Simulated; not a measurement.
# SnAuLu, PBE: a self-consistent calculation at fixed positions

Program: an electronic-structure code (development build), plane waves with its own PAW datasets. The cell is a known structure type with other elements put in, then strained and with its atoms displaced. It was generated, and needn't be a real material.

## Input

Lengths are in Å, energies in eV and positions fractional. Keys for the starting density, mixing and convergence are left out.

```yaml
crystal:
  lattice:
    - [0.011674, 3.280138, 3.294318]
    - [3.30234, -0.011823, 3.317815]
    - [3.343667, 3.344961, -0.053149]
  atoms:
    - { symbol: Sn, position: [0.993618, 0.070112, 0.979149] }
    - { symbol: Au, position: [0.744498, 0.761677, 0.694862] }
    - { symbol: Lu, position: [0.533149, 0.516148, 0.463233] }
kpoints:
  mp_grid: { grid: [5, 5, 5], shift: [0.5, 0.5, 0.0] }
magnetization:
  spin_polarized: false
scf:
  occupations: { method: fermi_dirac }
  lower_state_search: "off"
hamiltonian:
  pseudopotentials: { kind: paw }
  xc: pbe
basis:
  ecutwfc: 420
```

## Result

- Free energy: -33907.8956 eV per cell, -11302.6319 eV per atom (its zero depends on the PAW datasets)
- Energy extrapolated to zero smearing: -33907.8897 eV per cell
- Valence electrons: 58
- k-points at the start of the run: 63
- Spin: not polarised

Electrons near each atom are the smooth valence density's integral over a sphere (radii in Å: Sn 1.40, Au 1.40, Lu 1.40). The spheres may overlap, only waves up to 11 Å⁻¹ are summed, and the values aren't ionic charges.

| Atom | Electrons |
|---|---|
| Sn 1 | 12.35 |
| Au 2 | 18.07 |
| Lu 3 | 22.91 |

Long-wave Fourier components of the smooth valence density, as the integral over the cell of the density times exp(-iG·r), in electrons:

| h k l | d, Å | Re | Im |
|---|---|---|---|
| 0 0 1 | 3.898 | -14.0 | 10.1 |
| 0 1 0 | 3.834 | -9.37 | 11.7 |
| 1 1 1 | 3.816 | -5.62 | -14.4 |
| 1 0 0 | 3.798 | -9.65 | 18.3 |
| 1 1 0 | 3.332 | 12.7 | -8.50 |
| 1 0 1 | 3.317 | 15.0 | -2.82 |
| 0 1 1 | 3.317 | 14.2 | -3.78 |
| 0 1 -1 | 2.378 | 27.6 | -12.0 |
| 1 1 2 | 2.364 | 27.8 | 6.81 |
| 1 0 -1 | 2.361 | 28.1 | -9.55 |
| 1 2 1 | 2.341 | 27.6 | -4.61 |
| 1 -1 0 | 2.327 | 28.6 | 2.30 |
| 2 1 1 | 2.324 | 28.1 | -2.54 |
| 1 1 -1 | 2.028 | -3.75 | 10.5 |

This state isn't known to be the ground state.
